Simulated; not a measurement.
# Cd4Au4Eu4, PBE: a self-consistent calculation at fixed positions

Program: an electronic-structure code (development build), plane waves with its own PAW datasets. The cell is strained, with displaced atoms. It was generated, and needn't be a real material.

## Input

Lengths are in Å, energies in eV and positions fractional. Keys for the starting density, mixing and convergence are left out.

```yaml
crystal:
  lattice:
    - [7.372141, 0.023947, 0.044839]
    - [0.014288, 4.398558, -0.000531]
    - [0.052166, -0.001035, 8.719315]
  atoms:
    - { symbol: Cd, position: [0.157947, 0.266197, 0.053912] }
    - { symbol: Cd, position: [0.341773, 0.749944, 0.573835] }
    - { symbol: Cd, position: [0.64465, 0.249578, 0.430021] }
    - { symbol: Cd, position: [0.856989, 0.775067, 0.942037] }
    - { symbol: Au, position: [0.237608, 0.244034, 0.376121] }
    - { symbol: Au, position: [0.228357, 0.746479, 0.889826] }
    - { symbol: Au, position: [0.771764, 0.295777, 0.098659] }
    - { symbol: Au, position: [0.745642, 0.753854, 0.623276] }
    - { symbol: Eu, position: [0.055186, 0.21994, 0.713197] }
    - { symbol: Eu, position: [0.468551, 0.717545, 0.181792] }
    - { symbol: Eu, position: [0.543671, 0.275956, 0.816778] }
    - { symbol: Eu, position: [0.953043, 0.758997, 0.305473] }
kpoints:
  mp_grid: { grid: [3, 4, 2], shift: [0.0, 0.5, 0.5] }
magnetization:
  spin_polarized: false
scf:
  occupations: { method: fermi_dirac }
  lower_state_search: "off"
hamiltonian:
  pseudopotentials: { kind: paw }
  xc: pbe
basis:
  ecutwfc: 420
```

## Result

- Free energy: -120661.3457 eV per cell, -10055.1121 eV per atom (its zero depends on the PAW datasets)
- Energy extrapolated to zero smearing: -120659.6127 eV per cell
- Valence electrons: 224
- k-points at the start of the run: 12
- Spin: not polarised

Electrons near each atom are the smooth valence density's integral over a sphere (radii in Å: Cd 1.40, Au 1.40, Eu 1.40). The spheres may overlap, only waves up to 11 Å⁻¹ are summed, and the values aren't ionic charges.

| Atom | Electrons |
|---|---|
| Cd 1 | 18.95 |
| Cd 2 | 18.80 |
| Cd 3 | 18.78 |
| Cd 4 | 18.97 |
| Au 5 | 17.87 |
| Au 6 | 18.02 |
| Au 7 | 17.99 |
| Au 8 | 17.87 |
| Eu 9 | 14.78 |
| Eu 10 | 14.73 |
| Eu 11 | 14.74 |
| Eu 12 | 14.74 |

Long-wave Fourier components of the smooth valence density, as its integral over the cell times exp(-iG·r), in electrons:

| h k l | d, Å | Re | Im |
|---|---|---|---|
| 0 0 1 | 8.719 | 8.23 | 2.43 |
| 1 0 0 | 7.372 | 5.12 | -1.51 |
| 1 0 1 | 5.663 | 24.0 | 0.69 |
| 1 0 -1 | 5.596 | 19.8 | 0.01 |
| 0 1 0 | 4.399 | -4.26 | 0.59 |
| 0 0 2 | 4.359 | 15.9 | 3.02 |
| 0 1 -1 | 3.928 | 12.0 | -6.95 |
| 0 1 1 | 3.927 | -23.8 | 3.78 |
| 1 1 0 | 3.788 | 4.49 | -0.15 |
| 1 0 2 | 3.772 | 10.9 | 5.91 |
| 1 -1 0 | 3.766 | 9.17 | -2.17 |
| 1 0 -2 | 3.733 | -10.3 | -3.26 |
| 2 0 0 | 3.686 | -34.9 | -5.32 |
| 1 1 1 | 3.482 | -1.72 | 3.54 |

This state isn't known to be the ground state.
